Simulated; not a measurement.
# Pb8Ca4, r2SCAN: a self-consistent calculation at fixed positions

Program: an electronic-structure code (development build), plane waves with its own PAW datasets. The cell is a known structure type with other elements put in, at an estimated volume. It was generated, and needn't be a real material.

## Input

Lengths are in Å, energies in eV and positions fractional. Keys for the starting density, mixing and convergence are left out.

```yaml
crystal:
  lattice:
    - [6.362211, 0.0, 0.0]
    - [-3.181106, 5.509838, 0.0]
    - [0.0, 0.0, 10.278888]
  atoms:
    - { symbol: Pb, position: [0.833, 0.666, 0.25] }
    - { symbol: Pb, position: [0.167, 0.833, 0.75] }
    - { symbol: Pb, position: [0.334, 0.167, 0.25] }
    - { symbol: Pb, position: [0.167, 0.334, 0.75] }
    - { symbol: Pb, position: [0.833, 0.167, 0.25] }
    - { symbol: Pb, position: [0.666, 0.833, 0.75] }
    - { symbol: Ca, position: [0.3333, 0.6667, 0.063] }
    - { symbol: Ca, position: [0.6666, 0.3333, 0.563] }
    - { symbol: Ca, position: [0.3333, 0.6667, 0.437] }
    - { symbol: Ca, position: [0.6667, 0.3334, 0.937] }
    - { symbol: Pb, position: [0.0, 0.0, 0.0] }
    - { symbol: Pb, position: [0.0, 0.0, 0.5] }
kpoints:
  mp_grid: { grid: [3, 3, 2], shift: [0.0, 0.0, 0.5] }
magnetization:
  spin_polarized: false
scf:
  occupations: { method: fermi_dirac }
  lower_state_search: "off"
hamiltonian:
  pseudopotentials: { kind: paw }
  xc: r2scan
basis:
  ecutwfc: 500
```

## Result

- Free energy: -102658.0840 eV per cell, -8554.8403 eV per atom (its zero depends on the PAW datasets)
- Energy extrapolated to zero smearing: -102658.0305 eV per cell
- Valence electrons: 152
- k-points at the start of the run: 6
- Spin: not polarised

Electrons near each atom are the smooth valence density's integral over a sphere (radii in Å: Pb 1.40, Ca 1.40). The spheres may overlap, only waves up to 11 Å⁻¹ are summed, and the values aren't ionic charges.

| Atom | Electrons |
|---|---|
| Pb 1 | 12.12 |
| Pb 2 | 12.12 |
| Pb 3 | 12.12 |
| Pb 4 | 12.12 |
| Pb 5 | 12.12 |
| Pb 6 | 12.12 |
| Ca 7 | 8.31 |
| Ca 8 | 8.31 |
| Ca 9 | 8.31 |
| Ca 10 | 8.31 |
| Pb 11 | 12.09 |
| Pb 12 | 12.09 |

Long-wave Fourier components of the smooth valence density, as its integral over the cell times exp(-iG·r), in electrons:

| h k l | d, Å | Re | Im |
|---|---|---|---|
| 1 0 0 | 5.510 | 18.0 | 0.00 |
| 0 1 0 | 5.510 | 18.0 | 0.00 |
| 1 -1 0 | 5.510 | 18.0 | -0.01 |
| 0 0 2 | 5.139 | -22.6 | 0.00 |
| 1 0 1 | 4.856 | 8.71 | 0.00 |
| 1 0 -1 | 4.856 | -8.71 | 0.00 |
| 0 1 1 | 4.856 | -8.71 | 0.00 |
| 0 1 -1 | 4.856 | 8.71 | 0.00 |
| 1 -1 1 | 4.856 | -8.71 | 0.00 |
| 1 -1 -1 | 4.856 | 8.71 | 0.00 |
| 0 1 2 | 3.758 | 0.22 | 0.00 |
| 0 1 -2 | 3.758 | 0.22 | 0.00 |
| 1 0 2 | 3.758 | 0.22 | 0.00 |
| 1 0 -2 | 3.758 | 0.22 | 0.00 |

This state isn't known to be the ground state.
